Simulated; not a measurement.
# Te3Cu2Al2, PBE with spin-orbit coupling: a self-consistent calculation at fixed positions

Program: an electronic-structure code (development build), plane waves with its own PAW datasets. The cell is a crystal's, with a point defect. It was generated, and needn't be a real material.

## Input

Lengths are in Å, energies in eV and positions fractional. Keys for the starting density, mixing and convergence are left out.

```yaml
crystal:
  lattice:
    - [-0.037121, 5.894506, 0.057599]
    - [5.86178, -0.037121, -0.003292]
    - [2.915581, 2.871807, -5.806353]
  atoms:
    - { symbol: Te, position: [0.390906, 0.366245, 0.756948] }
    - { symbol: Te, position: [0.567942, 0.113638, 0.287882] }
    - { symbol: Te, position: [0.850194, 0.928924, 0.780594] }
    - { symbol: Cu, position: [0.027198, 0.998764, 0.001514] }
    - { symbol: Cu, position: [0.703583, 0.209654, 0.521699] }
    - { symbol: Al, position: [0.494032, 0.496115, 0.00156] }
    - { symbol: Al, position: [0.199097, 0.757536, 0.54246] }
kpoints:
  mp_grid: { grid: [4, 4, 3], shift: [0.0, 0.5, 0.0] }
magnetization:
  noncollinear: true
  spin_orbit: true
scf:
  occupations: { method: cold, width: 0.0156 }
hamiltonian:
  pseudopotentials: { kind: paw_fr }
  xc: pbe
basis:
  ecutwfc: 420
```

## Result

- Free energy: -35271.8509 eV per cell, -5038.8358 eV per atom (its zero depends on the PAW datasets)
- Energy extrapolated to zero smearing: -35271.8509 eV per cell
- Valence electrons: 92
- k-points at the start of the run: 24
- Spin: spinor wavefunctions, with every site's spin moment under 0.01 μB

Electrons near each atom are the smooth valence density's integral over a sphere (radii in Å: Te 1.40, Cu 1.40, Al 1.40). The spheres may overlap, only waves up to 11 Å⁻¹ are summed, and the values aren't ionic charges.

| Atom | Electrons |
|---|---|
| Te 1 | 14.36 |
| Te 2 | 14.35 |
| Te 3 | 14.33 |
| Cu 4 | 18.50 |
| Cu 5 | 18.81 |
| Al 6 | 2.10 |
| Al 7 | 2.02 |

Long-wave Fourier components of the smooth valence density, as its integral over the cell times exp(-iG·r), in electrons:

| h k l | d, Å | Re | Im |
|---|---|---|---|
| 0 0 1 | 5.833 | 0.17 | 16.3 |
| 1 0 0 | 5.302 | -3.50 | 19.6 |
| 0 1 1 | 5.239 | 8.47 | 11.4 |
| 0 1 0 | 5.236 | 32.9 | -27.5 |
| 1 0 1 | 5.219 | 24.8 | -9.08 |
| 1 -1 0 | 4.182 | 10.5 | -3.52 |
| 1 1 1 | 4.130 | -9.94 | -1.68 |
| 1 -1 -1 | 3.422 | 42.3 | -27.0 |
| 1 1 0 | 3.391 | 27.6 | 35.8 |
| 1 -1 1 | 3.376 | 30.2 | 26.2 |
| 1 1 2 | 3.350 | 23.6 | -27.9 |
| 1 0 -1 | 3.275 | 20.8 | -22.4 |
| 0 1 2 | 3.242 | 8.10 | 0.75 |
| 0 1 -1 | 3.239 | 11.6 | 20.7 |

This state isn't known to be the ground state.
